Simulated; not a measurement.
# Ir2V2, PBE0: a self-consistent calculation at fixed positions

Program: an electronic-structure code (development build), plane waves with its own PAW datasets. The cell is strained, with displaced atoms. It was generated, and needn't be a real material.

## Input

Lengths are in Å, energies in eV and positions fractional. Keys for the starting density, mixing and convergence are left out.

```yaml
crystal:
  lattice:
    - [2.890971, 3.401991, 0.086169]
    - [2.887059, -3.398638, 0.111558]
    - [-0.095466, 0.010507, -2.828472]
  atoms:
    - { symbol: Ir, position: [0.286421, 0.789014, 0.49299] }
    - { symbol: Ir, position: [0.739248, 0.237928, 0.4243] }
    - { symbol: V, position: [0.290149, 0.262196, 0.870761] }
    - { symbol: V, position: [0.784117, 0.70127, 0.119496] }
kpoints:
  mp_grid: { grid: [3, 3, 4], shift: [0, 0, 0] }
magnetization:
  spin_polarized: false
scf:
  occupations: { method: fermi_dirac }
hamiltonian:
  pseudopotentials: { kind: paw }
  xc: pbe0
basis:
  ecutwfc: 420
```

## Result

The hybrid ran on the mesh above. Its free energy and density were then corrected to a 4×4×6 mesh, by adding the change that a PBE run showed between the two meshes.

- Free energy: -29691.3505 eV per cell, -7422.8376 eV per atom (its zero depends on the PAW datasets)
- Valence electrons: 60
- k-points at the start of the run: 19
- Spin: not polarised

Electrons near each atom are the smooth valence density's integral over a sphere (radii in Å: Ir 1.40, V 1.40). The spheres may overlap, only waves up to 11 Å⁻¹ are summed, and the values aren't ionic charges.

| Atom | Electrons |
|---|---|
| Ir 1 | 16.35 |
| Ir 2 | 16.42 |
| V 3 | 12.73 |
| V 4 | 12.79 |

Long-wave Fourier components of the smooth valence density, as its integral over the cell times exp(-iG·r), in electrons:

| h k l | d, Å | Re | Im |
|---|---|---|---|
| 1 0 0 | 4.402 | -4.27 | 0.40 |
| 0 1 0 | 4.396 | 0.25 | -0.79 |
| 1 -1 0 | 3.400 | -5.44 | -6.25 |
| 1 1 0 | 2.884 | 2.32 | -1.15 |
| 0 0 1 | 2.824 | -6.49 | -4.40 |
| 0 1 -1 | 2.439 | -10.7 | -1.30 |
| 1 0 -1 | 2.429 | -10.7 | 2.99 |
| 1 0 1 | 2.328 | 14.2 | -0.92 |
| 0 1 1 | 2.317 | 2.07 | 0.19 |
| 2 0 0 | 2.201 | -23.7 | 7.67 |
| 0 2 0 | 2.198 | -23.7 | -0.50 |
| 1 -1 1 | 2.180 | 19.2 | 1.14 |
| 1 -1 -1 | 2.164 | 21.5 | -6.87 |
| 2 -1 0 | 2.111 | 3.18 | -1.13 |

This state isn't known to be the ground state.
